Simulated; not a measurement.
# Pb2Sc3S8Na, PBE: a self-consistent calculation at fixed positions

Program: an electronic-structure code (development build), plane waves with its own PAW datasets. The cell is a known structure type with other elements put in, then strained and with its atoms displaced. It was generated, and needn't be a real material.

## Input

Lengths are in Å, energies in eV and positions fractional. Keys for the starting density, mixing and convergence are left out.

```yaml
crystal:
  lattice:
    - [4.051027, 6.537484, -0.104386]
    - [-3.88422, 6.441178, -0.061469]
    - [-0.034375, -0.076696, 6.435307]
  atoms:
    - { symbol: Pb, position: [0.663556, 0.658016, 0.416828] }
    - { symbol: Pb, position: [0.328746, 0.327785, 0.604924] }
    - { symbol: Sc, position: [0.503387, 0.493171, 0.003235] }
    - { symbol: Sc, position: [0.984317, 0.503084, 0.993395] }
    - { symbol: Sc, position: [0.504467, 0.998809, 0.997872] }
    - { symbol: S, position: [0.673174, 0.66448, 0.764003] }
    - { symbol: S, position: [0.342132, 0.328443, 0.239295] }
    - { symbol: S, position: [0.358435, 0.821556, 0.239021] }
    - { symbol: S, position: [0.831036, 0.35644, 0.234639] }
    - { symbol: S, position: [0.828943, 0.831608, 0.253383] }
    - { symbol: S, position: [0.176593, 0.17568, 0.76944] }
    - { symbol: S, position: [0.17726, 0.646389, 0.762973] }
    - { symbol: S, position: [0.647192, 0.170097, 0.764594] }
    - { symbol: Na, position: [0.004782, 0.00581, 0.497039] }
kpoints:
  mp_grid: { grid: [3, 3, 3], shift: [0.5, 0.0, 0.5] }
magnetization:
  spin_polarized: false
scf:
  occupations: { method: fermi_dirac }
  lower_state_search: "off"
hamiltonian:
  pseudopotentials: { kind: paw }
  xc: pbe
basis:
  ecutwfc: 420
```

## Result

- Free energy: -38935.5949 eV per cell, -2781.1139 eV per atom (its zero depends on the PAW datasets)
- Energy extrapolated to zero smearing: -38935.5082 eV per cell
- Valence electrons: 118
- k-points at the start of the run: 14
- Spin: not polarised

Electrons near each atom are the smooth valence density's integral over a sphere (radii in Å: Pb 1.40, Sc 1.40, S 1.32, Na 1.40). The spheres may overlap, only waves up to 11 Å⁻¹ are summed, and the values aren't ionic charges.

| Atom | Electrons |
|---|---|
| Pb 1 | 12.50 |
| Pb 2 | 12.52 |
| Sc 3 | 9.48 |
| Sc 4 | 9.49 |
| Sc 5 | 9.48 |
| S 6 | 5.58 |
| S 7 | 5.44 |
| S 8 | 5.42 |
| S 9 | 5.47 |
| S 10 | 5.35 |
| S 11 | 5.52 |
| S 12 | 5.41 |
| S 13 | 5.43 |
| Na 14 | 8.26 |

Long-wave Fourier components of the smooth valence density, as its integral over the cell times exp(-iG·r), in electrons:

| h k l | d, Å | Re | Im |
|---|---|---|---|
| 1 0 0 | 6.844 | -15.3 | 1.03 |
| 0 1 0 | 6.694 | -15.2 | -1.00 |
| 1 1 0 | 6.486 | -15.3 | -1.35 |
| 0 0 1 | 6.434 | 3.44 | 1.37 |
| 1 0 -1 | 4.739 | -18.9 | 0.59 |
| 0 1 -1 | 4.648 | -18.4 | -0.29 |
| 1 0 1 | 4.637 | 3.35 | 0.73 |
| 0 1 1 | 4.630 | 3.38 | -1.24 |
| 1 1 -1 | 4.625 | 3.53 | 3.15 |
| 1 1 1 | 4.513 | -18.3 | -1.33 |
| 1 -1 0 | 3.966 | 18.7 | -1.51 |
| 2 1 0 | 3.837 | 18.3 | -1.23 |
| 1 2 0 | 3.758 | 18.0 | 2.38 |
| 2 0 0 | 3.422 | 6.88 | 0.52 |

This state isn't known to be the ground state.
